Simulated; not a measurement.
# SbMn2Li3O6, PBE +U: a self-consistent calculation at fixed positions

Program: an electronic-structure code (development build), plane waves with its own PAW datasets. The cell is a known structure type with other elements put in, at an estimated volume. It was generated, and needn't be a real material.

## Input

Lengths are in Å, energies in eV and positions fractional. Keys for the starting density, mixing and convergence are left out.

```yaml
crystal:
  lattice:
    - [2.6297874, 4.5503219, 0.0]
    - [2.6297874, -4.5503219, 0.0]
    - [1.76399934, 0.0, -4.92800526]
  atoms:
    - { symbol: Sb, position: [0.0, 0.0, 0.0] }
    - { symbol: Mn, position: [0.3337, 0.6663, 0.0], spin: 4.5 }
    - { symbol: Mn, position: [0.6663, 0.3337, 0.0], spin: -4.5 }
    - { symbol: Li, position: [0.164, 0.836, 0.5] }
    - { symbol: Li, position: [0.836, 0.164, 0.5] }
    - { symbol: Li, position: [0.5, 0.5, 0.5] }
    - { symbol: O, position: [0.7632, 0.7632, 0.771] }
    - { symbol: O, position: [0.2368, 0.2368, 0.229] }
    - { symbol: O, position: [0.4083, 0.0873, 0.7717] }
    - { symbol: O, position: [0.9127, 0.5917, 0.2283] }
    - { symbol: O, position: [0.5917, 0.9127, 0.2283] }
    - { symbol: O, position: [0.0873, 0.4083, 0.7717] }
kpoints:
  mp_grid: { grid: [4, 4, 4], shift: [0.0, 0.0, 0.5] }
magnetization:
  spin_polarized: true
scf:
  occupations: { method: gaussian, width: 0.0114 }
  lower_state_search: "off"
hamiltonian:
  pseudopotentials: { kind: paw }
  xc: pbe
  hubbard:
    projectors: all-electron-ortho-atomic
    sites: [{ species: Mn, l: d, u_eff: 5.72 }]
basis:
  ecutwfc: 420
```

## Result

- Free energy: -18302.9636 eV per cell, -1525.2470 eV per atom (its zero depends on the PAW datasets)
- Energy extrapolated to zero smearing: -18302.9636 eV per cell
- Valence electrons: 90
- k-points at the start of the run: 20
- Spin: collinear
- Total spin moment of the cell: about 0.0 μB

Electrons near each atom are the smooth valence density's integral over a sphere (radii in Å: Sb 1.40, Mn 1.40, Li 1.40, O 0.95). The spheres may overlap, only waves up to 11 Å⁻¹ are summed, and the values aren't ionic charges. The spin moments are the program's own, from other spheres that don't overlap.

| Atom | Electrons | Spin moment, μB |
|---|---|---|
| Sb 1 | 13.81 | 0.00 |
| Mn 2 | 14.59 | 4.11 |
| Mn 3 | 14.59 | -4.11 |
| Li 4 | 3.05 | 0.00 |
| Li 5 | 3.05 | 0.00 |
| Li 6 | 3.08 | 0.00 |
| O 7 | 5.77 | 0.00 |
| O 8 | 5.77 | 0.00 |
| O 9 | 5.75 | 0.00 |
| O 10 | 5.75 | 0.00 |
| O 11 | 5.75 | 0.00 |
| O 12 | 5.75 | 0.00 |

Long-wave Fourier components of the smooth valence density, as its integral over the cell times exp(-iG·r), in electrons:

| h k l | d, Å | Re | Im |
|---|---|---|---|
| 0 0 1 | 4.928 | 34.5 | 0.00 |
| 1 -1 0 | 4.550 | 0.61 | 0.00 |
| 0 1 0 | 4.350 | -0.12 | 0.00 |
| 1 0 0 | 4.350 | -0.12 | 0.00 |
| 0 1 1 | 3.880 | -0.61 | 0.00 |
| 1 0 1 | 3.880 | -0.61 | 0.00 |
| 1 -1 1 | 3.343 | -1.45 | 0.00 |
| 1 -1 -1 | 3.343 | -1.45 | 0.00 |
| 0 1 -1 | 2.867 | -2.30 | 0.00 |
| 1 0 -1 | 2.867 | -2.30 | 0.00 |
| 1 1 1 | 2.590 | 17.3 | 0.00 |
| 1 -2 0 | 2.587 | 21.9 | 0.00 |
| 2 -1 0 | 2.587 | 21.9 | 0.00 |
| 0 1 2 | 2.482 | -2.28 | 0.00 |

This state isn't known to be the ground state.
